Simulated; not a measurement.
# Au2, PBE: a self-consistent calculation at fixed positions

Program: an electronic-structure code (development build), plane waves with its own PAW datasets. The system is an isolated atom, molecule or cluster in a periodic box.

## Input

Lengths are in Å, energies in eV and positions fractional. Keys for the starting density, mixing and convergence are left out.

```yaml
crystal:
  lattice:
    - [10.671692, 0.0, 0.0]
    - [0.0, 11.632902, 0.0]
    - [0.0, 0.0, 9.16774]
  atoms:
    - { symbol: Au, position: [0.817738, 0.152092, 0.978273] }
    - { symbol: Au, position: [0.728048, 0.371985, 0.841397] }
kpoints:
  mp_grid: { grid: [1, 1, 1], shift: [0.0, 0.0, 0.0] }
magnetization:
  spin_polarized: false
scf:
  occupations: { method: fermi_dirac }
  lower_state_search: "off"
hamiltonian:
  pseudopotentials: { kind: paw }
  xc: pbe
basis:
  ecutwfc: 420
```

## Result

- Free energy: -26294.2517 eV per cell, -13147.1258 eV per atom (its zero depends on the PAW datasets)
- Energy extrapolated to zero smearing: -26294.2506 eV per cell
- Valence electrons: 38
- k-points at the start of the run: 1
- Spin: not polarised

Electrons near each atom are the smooth valence density's integral over a sphere (radii in Å: Au 1.40). The spheres may overlap, only waves up to 11 Å⁻¹ are summed, and the values aren't ionic charges.

| Atom | Electrons |
|---|---|
| Au 1 | 17.55 |
| Au 2 | 17.55 |

Long-wave Fourier components of the smooth valence density, as its integral over the cell times exp(-iG·r), in electrons:

| h k l | d, Å | Re | Im |
|---|---|---|---|
| 0 1 0 | 11.633 | -2.14 | -28.3 |
| 1 0 0 | 10.672 | 5.02 | 34.6 |
| 0 0 1 | 9.168 | 27.5 | 17.5 |
| 1 1 0 | 7.864 | 31.5 | -7.02 |
| 1 -1 0 | 7.864 | -19.9 | 1.36 |
| 0 1 1 | 7.200 | 15.8 | -29.5 |
| 0 1 -1 | 7.200 | -9.15 | -12.2 |
| 1 0 1 | 6.954 | -10.7 | 23.9 |
| 1 0 -1 | 6.954 | 22.2 | 25.8 |
| 1 1 1 | 5.969 | 31.2 | 11.3 |
| 1 1 -1 | 5.969 | 15.8 | -15.8 |
| 1 -1 1 | 5.969 | -5.11 | -2.78 |
| 1 -1 -1 | 5.969 | -23.0 | 16.9 |
| 0 2 0 | 5.816 | -6.37 | 0.97 |

This state isn't known to be the ground state.
